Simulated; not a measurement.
# CrF6Mg, r2SCAN +U: a self-consistent calculation at fixed positions

Program: an electronic-structure code (development build), plane waves with its own PAW datasets. The cell is strained, with displaced atoms. It was generated, and needn't be a real material.

## Input

Lengths are in Å, energies in eV and positions fractional. Keys for the starting density, mixing and convergence are left out.

```yaml
crystal:
  lattice:
    - [4.885825, -0.004677, 0.013356]
    - [-2.446963, 4.239421, -0.018832]
    - [0.014194, -2.836796, 4.273731]
  atoms:
    - { symbol: Cr, position: [0.025963, 0.011738, 0.013965], spin: -0.16 }
    - { symbol: F, position: [0.253551, 0.899951, 0.760454] }
    - { symbol: F, position: [0.866777, 0.10489, 0.762543] }
    - { symbol: F, position: [0.655723, 0.519837, 0.759521] }
    - { symbol: F, position: [0.760311, 0.100099, 0.252281] }
    - { symbol: F, position: [0.157606, 0.910027, 0.257618] }
    - { symbol: F, position: [0.346885, 0.498675, 0.246624] }
    - { symbol: Mg, position: [0.511701, 0.009468, 0.508517] }
kpoints:
  mp_grid: { grid: [5, 5, 4], shift: [0.0, 0.0, 0.0] }
magnetization:
  spin_polarized: true
scf:
  occupations: { method: fermi_dirac, width: 0.066 }
  lower_state_search: "off"
hamiltonian:
  pseudopotentials: { kind: paw }
  xc: r2scan
  hubbard:
    projectors: all-electron-ortho-atomic
    sites: [{ species: Cr, l: d, u_eff: 3.24 }]
total_charge: -1
basis:
  ecutwfc: 500
```

## Result

- Free energy: -10168.8516 eV per cell, -1271.1064 eV per atom (its zero depends on the PAW datasets)
- Valence electrons: 67
- Spin: collinear
- Total spin moment of the cell: about -3.0 μB

Electrons near each atom are the smooth valence density's integral over a sphere (radii in Å: Cr 1.40, F 0.96, Mg 1.40). The spheres may overlap, only waves up to 11 Å⁻¹ are summed, and the values aren't ionic charges. The spin moments are the program's own, from other spheres that don't overlap.

| Atom | Electrons | Spin moment, μB |
|---|---|---|
| Cr 1 | 15.75 | -2.25 |
| F 2 | 6.89 | -0.03 |
| F 3 | 6.86 | -0.01 |
| F 4 | 6.86 | -0.01 |
| F 5 | 6.87 | -0.01 |
| F 6 | 6.89 | -0.03 |
| F 7 | 6.90 | -0.03 |
| Mg 8 | 11.10 | 0.00 |

Eigenvalues of the Hubbard occupation matrices (spin up; spin down):

- Cr 1 3d: 0.09 0.10 0.10 0.21 0.21; 0.24 0.24 0.97 0.97 0.97

Long-wave Fourier components of the smooth valence density, as its integral over the cell times exp(-iG·r), in electrons:

| h k l | d, Å | Re | Im |
|---|---|---|---|
| 0 0 1 | 4.266 | 3.89 | -0.55 |
| 0 1 -1 | 4.029 | 3.68 | 0.39 |
| 1 0 0 | 4.018 | 3.47 | -1.65 |
| 1 -1 0 | 4.013 | 3.88 | -0.14 |
| 1 -1 1 | 3.545 | 24.8 | -1.66 |
| 1 0 -1 | 3.525 | 24.7 | -0.89 |
| 0 1 0 | 3.523 | 25.0 | -0.97 |
| 0 1 -2 | 2.560 | 8.69 | -0.34 |
| 1 0 1 | 2.554 | 8.26 | -2.41 |
| 1 -1 -1 | 2.544 | 8.85 | 0.08 |
| 1 -2 1 | 2.447 | 1.65 | -1.40 |
| 1 1 -1 | 2.443 | 1.64 | -1.48 |
| 2 -1 0 | 2.443 | 1.64 | -0.96 |
| 1 -1 2 | 2.198 | 0.80 | -1.81 |

This state isn't known to be the ground state.
